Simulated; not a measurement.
# I3CsGe, r2SCAN: a self-consistent calculation at fixed positions

Program: an electronic-structure code (development build), plane waves with its own PAW datasets. The cell is strained, with displaced atoms. It was generated, and needn't be a real material.

## Input

Lengths are in Å, energies in eV and positions fractional. Keys for the starting density, mixing and convergence are left out.

```yaml
crystal:
  lattice:
    - [4.264706, 2.454478, 3.617859]
    - [-4.267653, 2.470864, 3.610163]
    - [0.012717, -4.906826, 3.601371]
  atoms:
    - { symbol: I, position: [0.494761, 0.986286, 0.535201] }
    - { symbol: I, position: [0.499166, 0.52337, 0.973229] }
    - { symbol: I, position: [0.055332, 0.442686, 0.481731] }
    - { symbol: Cs, position: [0.998205, 0.011331, 0.008095] }
    - { symbol: Ge, position: [0.459475, 0.521217, 0.562647] }
kpoints:
  mp_grid: { grid: [3, 3, 3], shift: [0.5, 0.5, 0.0] }
magnetization:
  spin_polarized: false
scf:
  occupations: { method: gaussian, width: 0.0468 }
  lower_state_search: "off"
hamiltonian:
  pseudopotentials: { kind: paw }
  xc: r2scan
basis:
  ecutwfc: 500
```

## Result

- Free energy: -32577.1093 eV per cell, -6515.4219 eV per atom (its zero depends on the PAW datasets)
- Energy extrapolated to zero smearing: -32577.1093 eV per cell
- Valence electrons: 74
- k-points at the start of the run: 14
- Spin: not polarised

Electrons near each atom are the smooth valence density's integral over a sphere (radii in Å: I 1.40, Cs 1.40, Ge 1.40). The spheres may overlap, only waves up to 11 Å⁻¹ are summed, and the values aren't ionic charges.

| Atom | Electrons |
|---|---|
| I 1 | 15.10 |
| I 2 | 15.16 |
| I 3 | 15.16 |
| Cs 4 | 6.66 |
| Ge 5 | 12.72 |

Long-wave Fourier components of the smooth valence density, as its integral over the cell times exp(-iG·r), in electrons:

| h k l | d, Å | Re | Im |
|---|---|---|---|
| 0 1 0 | 6.108 | -19.5 | -0.59 |
| 1 0 0 | 6.103 | -21.2 | -8.63 |
| 0 0 1 | 6.083 | -19.5 | 8.44 |
| 1 1 0 | 4.371 | 3.14 | -2.51 |
| 1 0 1 | 4.369 | 3.53 | -3.46 |
| 0 1 1 | 4.357 | 0.46 | 1.12 |
| 1 -1 0 | 4.266 | 5.40 | 15.6 |
| 0 1 -1 | 4.265 | 3.76 | 5.96 |
| 1 0 -1 | 4.250 | 2.19 | 18.1 |
| 1 1 1 | 3.610 | 28.8 | 2.99 |
| 1 -1 1 | 3.500 | 24.8 | -5.68 |
| 1 1 -1 | 3.492 | 27.8 | -5.92 |
| 1 -1 -1 | 3.486 | 26.8 | -13.3 |
| 0 2 0 | 3.054 | 40.1 | 2.61 |

This state isn't known to be the ground state.
